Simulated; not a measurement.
# GdO2Rb, PBE: a self-consistent calculation at fixed positions

Program: an electronic-structure code (development build), plane waves with its own PAW datasets. The cell is disordered. It was generated, and needn't be a real material.

## Input

Lengths are in Å, energies in eV and positions fractional. Keys for the starting density, mixing and convergence are left out.

```yaml
crystal:
  lattice:
    - [4.407867, 1.095581, -0.090856]
    - [0.150205, 4.794104, -0.474371]
    - [0.545895, 0.247839, 3.654075]
  atoms:
    - { symbol: Gd, position: [0.63626, 0.871322, 0.046275] }
    - { symbol: O, position: [0.413112, 0.692195, 0.57393] }
    - { symbol: O, position: [0.717723, 0.300189, 0.278494] }
    - { symbol: Rb, position: [0.131202, 0.310121, 0.651615] }
kpoints:
  mp_grid: { grid: [4, 4, 5], shift: [0.0, 0.0, 0.5] }
magnetization:
  spin_polarized: false
scf:
  occupations: { method: fermi_dirac }
  lower_state_search: "off"
hamiltonian:
  pseudopotentials: { kind: paw }
  xc: pbe
basis:
  ecutwfc: 420
```

## Result

- Free energy: -13727.7807 eV per cell, -3431.9452 eV per atom (its zero depends on the PAW datasets)
- Energy extrapolated to zero smearing: -13727.3491 eV per cell
- Valence electrons: 39
- k-points at the start of the run: 42
- Spin: not polarised

Electrons near each atom are the smooth valence density's integral over a sphere (radii in Å: Gd 1.40, O 0.95, Rb 1.40). The spheres may overlap, only waves up to 11 Å⁻¹ are summed, and the values aren't ionic charges.

| Atom | Electrons |
|---|---|
| Gd 1 | 15.85 |
| O 2 | 5.53 |
| O 3 | 5.51 |
| Rb 4 | 7.61 |

Long-wave Fourier components of the smooth valence density, as its integral over the cell times exp(-iG·r), in electrons:

| h k l | d, Å | Re | Im |
|---|---|---|---|
| 0 1 0 | 4.628 | 3.60 | 4.01 |
| 1 0 0 | 4.321 | -10.5 | 8.23 |
| 1 1 0 | 3.716 | -8.00 | -5.08 |
| 0 0 1 | 3.659 | 3.20 | -1.93 |
| 1 0 1 | 3.029 | 5.63 | 14.4 |
| 0 1 -1 | 2.968 | 10.2 | 9.12 |
| 1 -1 0 | 2.794 | -2.06 | 15.6 |
| 0 1 1 | 2.781 | 7.90 | 3.47 |
| 1 1 1 | 2.714 | -8.96 | 0.96 |
| 1 0 -1 | 2.603 | -12.9 | 6.58 |
| 1 1 -1 | 2.512 | -12.0 | 5.64 |
| 1 -1 1 | 2.386 | -1.81 | 7.36 |
| 1 2 0 | 2.327 | -6.22 | -2.80 |
| 0 2 0 | 2.314 | -7.99 | 9.76 |

This state isn't known to be the ground state.
